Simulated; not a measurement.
# Dy2B6V2, PBE +U: a self-consistent calculation at fixed positions

Program: an electronic-structure code (development build), plane waves with its own PAW datasets. The cell is a known structure type with other elements put in, at an estimated volume. It was generated, and needn't be a real material.

## Input

Lengths are in Å, energies in eV and positions fractional. Keys for the starting density, mixing and convergence are left out.

```yaml
crystal:
  lattice:
    - [6.79924017, 0.0, 0.0]
    - [0.0, 3.15558824, 0.0]
    - [-1.08649647, 0.0, 5.29298275]
  atoms:
    - { symbol: Dy, position: [0.2909, 0.25, 0.8236], spin: 5.0 }
    - { symbol: Dy, position: [0.7091, 0.75, 0.1764], spin: 5.0 }
    - { symbol: B, position: [0.992, 0.25, 0.41] }
    - { symbol: B, position: [0.008, 0.75, 0.59] }
    - { symbol: V, position: [0.7783, 0.25, 0.6903], spin: 2.0 }
    - { symbol: V, position: [0.2217, 0.75, 0.3097], spin: 2.0 }
    - { symbol: B, position: [0.996, 0.25, 0.085] }
    - { symbol: B, position: [0.004, 0.75, 0.915] }
    - { symbol: B, position: [0.475, 0.25, 0.416] }
    - { symbol: B, position: [0.525, 0.75, 0.584] }
kpoints:
  mp_grid: { grid: [3, 6, 4], shift: [0.5, 0.5, 0.0] }
magnetization:
  spin_polarized: true
scf:
  occupations: { method: fermi_dirac }
hamiltonian:
  pseudopotentials: { kind: paw }
  xc: pbe
  hubbard:
    projectors: all-electron-ortho-atomic
    sites: [{ species: V, l: d, u_eff: 3.6 }]
basis:
  ecutwfc: 420
```

## Result

- Free energy: -27969.3171 eV per cell, -2796.9317 eV per atom (its zero depends on the PAW datasets)
- Energy extrapolated to zero smearing: -27969.1471 eV per cell
- Valence electrons: 84
- k-points at the start of the run: 36 (the crystal's symmetry wasn't imposed)
- Spin: collinear
- Total spin moment of the cell: about 12.8 μB

Electrons near each atom are the smooth valence density's integral over a sphere (radii in Å: Dy 1.40, B 1.15, V 1.40). The spheres may overlap, only waves up to 11 Å⁻¹ are summed, and the values aren't ionic charges. The spin moments are the program's own, from other spheres that don't overlap.

| Atom | Electrons | Spin moment, μB |
|---|---|---|
| Dy 1 | 18.04 | 4.76 |
| Dy 2 | 18.04 | 4.76 |
| B 3 | 3.24 | -0.05 |
| B 4 | 3.24 | -0.05 |
| V 5 | 12.47 | 1.47 |
| V 6 | 12.47 | 1.47 |
| B 7 | 3.25 | -0.05 |
| B 8 | 3.25 | -0.05 |
| B 9 | 3.03 | -0.09 |
| B 10 | 3.03 | -0.09 |

Long-wave Fourier components of the smooth valence density, as its integral over the cell times exp(-iG·r), in electrons:

| h k l | d, Å | Re | Im |
|---|---|---|---|
| 1 0 0 | 6.660 | 0.30 | 0.00 |
| 0 0 1 | 5.293 | 2.80 | 0.00 |
| 1 0 -1 | 4.621 | -9.31 | 0.00 |
| 1 0 1 | 3.789 | 6.29 | 0.00 |
| 2 0 0 | 3.330 | -30.8 | 0.00 |
| 2 0 -1 | 3.115 | 9.54 | 0.00 |
| 1 1 0 | 2.852 | -7.82 | 0.00 |
| 1 -1 0 | 2.852 | 7.82 | 0.00 |
| 0 1 1 | 2.710 | 31.3 | 0.00 |
| 0 1 -1 | 2.710 | -31.3 | 0.00 |
| 1 0 -2 | 2.649 | -25.3 | 0.00 |
| 0 0 2 | 2.647 | -21.6 | 0.00 |
| 1 1 -1 | 2.606 | -10.9 | 0.00 |
| 1 -1 -1 | 2.606 | 10.9 | 0.00 |

A later search on this cell and these settings reached a state 3.0 meV per atom lower, so the state above isn't the ground state. An open f shell has many self-consistent states, and a run often ends in a higher one.
